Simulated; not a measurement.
# SrFeMn3, a composed functional: a self-consistent calculation at fixed positions

Program: an electronic-structure code (development build), plane waves with its own PAW datasets. The cell is a known structure type with other elements put in, at an estimated volume. It was generated, and needn't be a real material.

## Input

Lengths are in Å, energies in eV and positions fractional. Keys for the starting density, mixing and convergence are left out.

```yaml
crystal:
  lattice:
    - [0.0, 4.24514771, 0.0]
    - [4.24514771, 0.0, 0.0]
    - [2.12257335, 2.12257335, -4.97630513]
  atoms:
    - { symbol: Sr, position: [0.0, 0.0, 0.0] }
    - { symbol: Fe, position: [0.642, 0.642, 0.716] }
    - { symbol: Mn, position: [0.745, 0.245, 0.51] }
    - { symbol: Mn, position: [0.245, 0.745, 0.51] }
    - { symbol: Mn, position: [0.409, 0.409, 0.182] }
kpoints:
  mp_grid: { grid: [5, 5, 4], shift: [0.0, 0.0, 0.0] }
magnetization:
  spin_polarized: false
scf:
  occupations: { method: gaussian, width: 0.0654 }
  lower_state_search: "off"
hamiltonian:
  pseudopotentials: { kind: paw }
  xc: { exchange: r2scan, correlation: pbe }
basis:
  ecutwfc: 500
```

## Result

- Free energy: -19743.6320 eV per cell, -3948.7264 eV per atom (its zero depends on the PAW datasets)
- Energy extrapolated to zero smearing: -19743.6276 eV per cell
- Valence electrons: 71
- k-points at the start of the run: 33
- Spin: not polarised

Electrons near each atom are the smooth valence density's integral over a sphere (radii in Å: Sr 1.40, Fe 1.40, Mn 1.40). The spheres may overlap, only waves up to 11 Å⁻¹ are summed, and the values aren't ionic charges.

| Atom | Electrons |
|---|---|
| Sr 1 | 8.13 |
| Fe 2 | 16.03 |
| Mn 3 | 14.42 |
| Mn 4 | 14.42 |
| Mn 5 | 14.39 |

Long-wave Fourier components of the smooth valence density, as its integral over the cell times exp(-iG·r), in electrons:

| h k l | d, Å | Re | Im |
|---|---|---|---|
| 0 0 1 | 4.976 | -16.2 | 3.52 |
| 0 1 0 | 3.905 | -12.1 | 3.67 |
| 0 1 1 | 3.905 | -12.1 | -3.67 |
| 1 0 0 | 3.905 | -12.1 | 3.67 |
| 1 0 1 | 3.905 | -12.1 | -3.67 |
| 1 1 1 | 3.002 | 5.69 | 0.00 |
| 1 -1 0 | 3.002 | 5.69 | 0.00 |
| 0 1 2 | 2.614 | 14.6 | 4.62 |
| 1 0 2 | 2.614 | 14.6 | 4.62 |
| 0 1 -1 | 2.614 | 14.6 | -4.62 |
| 1 0 -1 | 2.614 | 14.6 | -4.62 |
| 1 1 2 | 2.570 | 24.0 | 0.48 |
| 1 1 0 | 2.570 | 24.0 | -0.48 |
| 1 -1 1 | 2.570 | 24.0 | 0.48 |

This state isn't known to be the ground state.
